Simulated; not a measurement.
# YTe, r2SCAN: a self-consistent calculation at fixed positions

Program: an electronic-structure code (development build), plane waves with its own PAW datasets. The cell matches entry 1527369 of the Crystallography Open Database, at 0.963 times its volume per atom.

## Input

Lengths are in Å, energies in eV and positions fractional. Keys for the starting density, mixing and convergence are left out.

```yaml
crystal:
  lattice:
    - [0.0, 3.01924513, 3.01924513]
    - [3.01924513, 0.0, 3.01924513]
    - [3.01924513, 3.01924513, 0.0]
  atoms:
    - { symbol: "Y", position: [0.0, 0.0, 0.0] }
    - { symbol: Te, position: [0.5, 0.5, 0.5] }
kpoints:
  mp_grid: { grid: [5, 5, 5], shift: [0.0, 0.0, 0.0] }
magnetization:
  spin_polarized: false
scf:
  occupations: { method: fermi_dirac }
  lower_state_search: "off"
hamiltonian:
  pseudopotentials: { kind: paw }
  xc: r2scan
basis:
  ecutwfc: 500
```

## Result

- Free energy: -10857.5914 eV per cell, -5428.7957 eV per atom (its zero depends on the PAW datasets)
- Energy extrapolated to zero smearing: -10857.5699 eV per cell
- Valence electrons: 27
- k-points at the start of the run: 10
- Spin: not polarised

Electrons near each atom are the smooth valence density's integral over a sphere (radii in Å: Y 1.40, Te 1.40). The spheres may overlap, only waves up to 11 Å⁻¹ are summed, and the values aren't ionic charges.

| Atom | Electrons |
|---|---|
| Y 1 | 8.91 |
| Te 2 | 14.38 |

Long-wave Fourier components of the smooth valence density, as its integral over the cell times exp(-iG·r), in electrons:

| h k l | d, Å | Re | Im |
|---|---|---|---|
| 0 0 1 | 3.486 | -4.53 | 0.00 |
| 0 1 0 | 3.486 | -4.53 | 0.00 |
| 1 0 0 | 3.486 | -4.53 | 0.00 |
| 1 1 1 | 3.486 | -4.53 | 0.00 |
| 0 1 1 | 3.019 | 14.7 | 0.00 |
| 1 0 1 | 3.019 | 14.7 | 0.00 |
| 1 1 0 | 3.019 | 14.7 | 0.00 |
| 0 1 -1 | 2.135 | 9.72 | 0.00 |
| 1 0 -1 | 2.135 | 9.72 | 0.00 |
| 1 1 2 | 2.135 | 9.72 | 0.00 |
| 1 2 1 | 2.135 | 9.72 | 0.00 |
| 1 -1 0 | 2.135 | 9.72 | 0.00 |
| 2 1 1 | 2.135 | 9.72 | 0.00 |
| 0 1 2 | 1.821 | -2.86 | 0.00 |

This state isn't known to be the ground state.
